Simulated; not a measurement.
# Pb2Ni3S2, r2SCAN: a self-consistent calculation at fixed positions

Program: an electronic-structure code (development build), plane waves with its own PAW datasets. The cell is strained, with displaced atoms. It was generated, and needn't be a real material.

## Input

Lengths are in Å, energies in eV and positions fractional. Keys for the starting density, mixing and convergence are left out.

```yaml
crystal:
  lattice:
    - [2.718559, -1.587817, -4.421718]
    - [-0.019584, 3.177519, -4.434374]
    - [2.705551, 1.557693, 4.424402]
  atoms:
    - { symbol: Pb, position: [0.011512, 0.961276, 0.988489] }
    - { symbol: Pb, position: [0.502678, 0.453636, 0.455734] }
    - { symbol: Ni, position: [0.506368, 0.968699, 0.492285] }
    - { symbol: Ni, position: [0.959025, 0.531588, 0.465254] }
    - { symbol: Ni, position: [0.021078, 0.998655, 0.505634] }
    - { symbol: S, position: [0.29306, 0.300575, 0.918447] }
    - { symbol: S, position: [0.672199, 0.733405, 0.124607] }
kpoints:
  mp_grid: { grid: [4, 4, 4], shift: [0.5, 0.0, 0.5] }
magnetization:
  spin_polarized: false
scf:
  occupations: { method: fermi_dirac }
  lower_state_search: "off"
hamiltonian:
  pseudopotentials: { kind: paw }
  xc: r2scan
basis:
  ecutwfc: 500
```

## Result

- Free energy: -43189.6549 eV per cell, -6169.9507 eV per atom (its zero depends on the PAW datasets)
- Energy extrapolated to zero smearing: -43189.5961 eV per cell
- Valence electrons: 94
- k-points at the start of the run: 32
- Spin: not polarised

Electrons near each atom are the smooth valence density's integral over a sphere (radii in Å: Pb 1.40, Ni 1.38, S 1.32). The spheres may overlap, only waves up to 11 Å⁻¹ are summed, and the values aren't ionic charges.

| Atom | Electrons |
|---|---|
| Pb 1 | 12.12 |
| Pb 2 | 12.25 |
| Ni 3 | 17.98 |
| Ni 4 | 17.92 |
| Ni 5 | 17.82 |
| S 6 | 5.49 |
| S 7 | 5.59 |

Long-wave Fourier components of the smooth valence density, as its integral over the cell times exp(-iG·r), in electrons:

| h k l | d, Å | Re | Im |
|---|---|---|---|
| 0 1 0 | 4.479 | 14.1 | 6.02 |
| 1 0 0 | 4.454 | 12.0 | 1.68 |
| 1 1 -1 | 4.427 | 12.7 | 1.26 |
| 0 0 1 | 4.418 | -39.8 | -6.53 |
| 0 1 -1 | 3.860 | -3.26 | -7.49 |
| 1 0 -1 | 3.855 | -3.00 | -6.01 |
| 1 1 0 | 3.833 | -2.92 | -1.04 |
| 1 -1 0 | 2.748 | 5.69 | -7.77 |
| 1 2 -1 | 2.727 | 4.36 | 13.9 |
| 0 1 1 | 2.722 | 1.16 | 2.58 |
| 2 1 -1 | 2.714 | 4.82 | 4.36 |
| 1 0 1 | 2.712 | 2.90 | -2.04 |
| 1 1 -2 | 2.708 | 2.26 | 2.11 |
| 0 2 -1 | 2.340 | -34.1 | 2.99 |

This state isn't known to be the ground state.
